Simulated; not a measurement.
# Bi2In2, PBE: a self-consistent calculation at fixed positions

Program: an electronic-structure code (development build), plane waves with its own PAW datasets. The cell is strained, with displaced atoms. It was generated, and needn't be a real material.

## Input

Lengths are in Å, energies in eV and positions fractional. Keys for the starting density, mixing and convergence are left out.

```yaml
crystal:
  lattice:
    - [4.869683, -0.061599, 0.087608]
    - [-0.061599, 5.020606, -0.027673]
    - [0.085105, -0.026882, 4.726615]
  atoms:
    - { symbol: Bi, position: [0.984432, 0.507858, 0.395468] }
    - { symbol: Bi, position: [0.482722, 0.982939, 0.605193] }
    - { symbol: In, position: [0.977208, 0.994263, 0.993155] }
    - { symbol: In, position: [0.51472, 0.50101, 0.992782] }
kpoints:
  mp_grid: { grid: [4, 4, 4], shift: [0.5, 0.0, 0.5] }
magnetization:
  spin_polarized: false
scf:
  occupations: { method: fermi_dirac }
  lower_state_search: "off"
hamiltonian:
  pseudopotentials: { kind: paw }
  xc: pbe
basis:
  ecutwfc: 420
```

## Result

- Free energy: -35988.6888 eV per cell, -8997.1722 eV per atom (its zero depends on the PAW datasets)
- Energy extrapolated to zero smearing: -35988.6684 eV per cell
- Valence electrons: 56
- k-points at the start of the run: 32
- Spin: not polarised

Electrons near each atom are the smooth valence density's integral over a sphere (radii in Å: Bi 1.40, In 1.40). The spheres may overlap, only waves up to 11 Å⁻¹ are summed, and the values aren't ionic charges.

| Atom | Electrons |
|---|---|
| Bi 1 | 12.82 |
| Bi 2 | 12.83 |
| In 3 | 11.41 |
| In 4 | 11.41 |

Long-wave Fourier components of the smooth valence density, as its integral over the cell times exp(-iG·r), in electrons:

| h k l | d, Å | Re | Im |
|---|---|---|---|
| 0 1 0 | 5.019 | -0.06 | 2.25 |
| 1 0 0 | 4.866 | -0.05 | 2.28 |
| 0 0 1 | 4.724 | 2.44 | 0.92 |
| 1 -1 0 | 3.538 | -1.31 | -1.19 |
| 0 1 -1 | 3.458 | 0.39 | -11.8 |
| 1 0 1 | 3.452 | 0.98 | -9.02 |
| 1 1 0 | 3.452 | -1.18 | -1.70 |
| 0 1 1 | 3.422 | -0.29 | 10.2 |
| 1 0 -1 | 3.330 | -1.10 | 12.7 |
| 1 -1 1 | 2.878 | 25.6 | 1.59 |
| 1 1 1 | 2.811 | 26.2 | 2.77 |
| 1 -1 -1 | 2.787 | 26.0 | 0.45 |
| 1 1 -1 | 2.763 | 24.3 | 1.35 |
| 0 2 0 | 2.510 | 25.0 | 1.10 |

This state isn't known to be the ground state.
